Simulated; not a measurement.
# K2S2Rb2, a composed functional: a self-consistent calculation at fixed positions

Program: an electronic-structure code (development build), plane waves with its own PAW datasets. The cell is a known structure type with other elements put in, then strained and with its atoms displaced. It was generated, and needn't be a real material. It carries a charge of +2 e.

## Input

Lengths are in Å, energies in eV and positions fractional. Keys for the starting density, mixing and convergence are left out.

```yaml
crystal:
  lattice:
    - [4.767481, 0.011349, -0.001869]
    - [0.011349, 4.851616, -0.001616]
    - [-0.003065, -0.002651, 8.107055]
  atoms:
    - { symbol: K, position: [0.958615, 0.024516, 0.001122] }
    - { symbol: K, position: [0.52268, 0.538789, 0.038799] }
    - { symbol: S, position: [0.00088, 0.443726, 0.195313] }
    - { symbol: S, position: [0.556878, 0.949931, 0.826718] }
    - { symbol: Rb, position: [0.987201, 0.588339, 0.663931] }
    - { symbol: Rb, position: [0.542835, 0.044632, 0.352007] }
kpoints:
  mp_grid: { grid: [4, 4, 3], shift: [0.0, 0.5, 0.0] }
magnetization:
  spin_polarized: false
scf:
  occupations: { method: fermi_dirac }
  lower_state_search: "off"
hamiltonian:
  pseudopotentials: { kind: paw }
  xc: { exchange: r2scan, correlation: pbesol }
total_charge: 2
basis:
  ecutwfc: 500
```

## Result

- Free energy: -11490.0228 eV per cell, -1915.0038 eV per atom (its zero depends on the PAW datasets)
- Energy extrapolated to zero smearing: -11489.8555 eV per cell
- Valence electrons: 46
- k-points at the start of the run: 24
- Spin: not polarised

Electrons near each atom are the smooth valence density's integral over a sphere (radii in Å: K 1.40, S 1.32, Rb 1.40). The spheres may overlap, only waves up to 11 Å⁻¹ are summed, and the values aren't ionic charges.

| Atom | Electrons |
|---|---|
| K 1 | 8.03 |
| K 2 | 7.97 |
| S 3 | 5.14 |
| S 4 | 5.15 |
| Rb 5 | 7.43 |
| Rb 6 | 7.43 |

Long-wave Fourier components of the smooth valence density, as the integral over the cell of the density times exp(-iG·r), in electrons:

| h k l | d, Å | Re | Im |
|---|---|---|---|
| 0 0 1 | 8.107 | 11.6 | -1.87 |
| 0 1 0 | 4.852 | 0.82 | 2.01 |
| 1 0 0 | 4.767 | 0.32 | 6.47 |
| 0 1 -1 | 4.164 | 5.99 | 0.25 |
| 0 1 1 | 4.162 | -6.01 | -0.18 |
| 1 0 -1 | 4.111 | 0.23 | -1.65 |
| 1 0 1 | 4.108 | -0.30 | 5.59 |
| 0 0 2 | 4.053 | 2.27 | -1.89 |
| 1 1 0 | 3.409 | -3.90 | 2.28 |
| 1 -1 0 | 3.393 | -3.51 | 3.04 |
| 1 1 -1 | 3.143 | 13.5 | -2.49 |
| 1 1 1 | 3.141 | 10.6 | -5.65 |
| 1 -1 -1 | 3.130 | 10.7 | 5.33 |
| 1 -1 1 | 3.129 | 14.1 | 4.83 |

This state isn't known to be the ground state.
